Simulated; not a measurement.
# BaNiGeH, r2SCAN with spin-orbit coupling: a self-consistent calculation at fixed positions

Program: an electronic-structure code (development build), plane waves with its own PAW datasets. The cell is a known structure type with other elements put in, at an estimated volume. It was generated, and needn't be a real material.

## Input

Lengths are in Å, energies in eV and positions fractional. Keys for the starting density, mixing and convergence are left out.

```yaml
crystal:
  lattice:
    - [2.166216, 3.751994, 0.0]
    - [-2.166216, 3.751994, 0.0]
    - [0.0, 0.0, 5.201163]
  atoms:
    - { symbol: Ba, position: [0.0, 0.0, 0.0] }
    - { symbol: Ni, position: [0.66667, 0.66666, 0.5395] }
    - { symbol: Ge, position: [0.33333, 0.33334, 0.4551] }
    - { symbol: H, position: [0.66667, 0.66666, 0.8703] }
kpoints:
  mp_grid: { grid: [5, 5, 4], shift: [0.0, 0.0, 0.5] }
magnetization:
  noncollinear: true
  spin_orbit: true
scf:
  occupations: { method: fermi_dirac, width: 0.0109 }
hamiltonian:
  pseudopotentials: { kind: paw_fr }
  xc: r2scan
basis:
  ecutwfc: 500
```

## Result

- Free energy: -16112.0401 eV per cell, -4028.0100 eV per atom (its zero depends on the PAW datasets)
- Energy extrapolated to zero smearing: -16112.0382 eV per cell
- Valence electrons: 43
- k-points at the start of the run: 14
- Spin: spinor wavefunctions, with every site's spin moment under 0.01 μB

Electrons near each atom are the smooth valence density's integral over a sphere (radii in Å: Ba 1.40, Ni 1.38, Ge 1.40, H 0.66). The spheres may overlap, only waves up to 11 Å⁻¹ are summed, and the values aren't ionic charges.

| Atom | Electrons |
|---|---|
| Ba 1 | 7.37 |
| Ni 2 | 17.48 |
| Ge 3 | 12.82 |
| H 4 | 0.67 |

Long-wave Fourier components of the smooth valence density, as its integral over the cell times exp(-iG·r), in electrons:

| h k l | d, Å | Re | Im |
|---|---|---|---|
| 0 0 1 | 5.201 | -20.3 | 1.25 |
| 1 1 0 | 3.752 | -8.46 | -4.32 |
| 0 1 0 | 3.752 | -8.46 | 4.32 |
| 1 0 0 | 3.752 | -8.46 | 4.32 |
| 0 1 1 | 3.043 | 8.81 | -3.51 |
| 0 1 -1 | 3.043 | 20.3 | -2.33 |
| 1 0 1 | 3.043 | 8.81 | -3.51 |
| 1 0 -1 | 3.043 | 20.3 | -2.33 |
| 1 1 1 | 3.043 | 20.3 | 2.33 |
| 1 1 -1 | 3.043 | 8.81 | 3.51 |
| 0 0 2 | 2.601 | 20.9 | -0.58 |
| 1 2 0 | 2.166 | 20.7 | 0.00 |
| 2 1 0 | 2.166 | 20.7 | 0.00 |
| 1 -1 0 | 2.166 | 20.7 | 0.00 |

A later search on this cell and these settings reached a state 5.6 meV per atom lower, so the state above isn't the ground state.
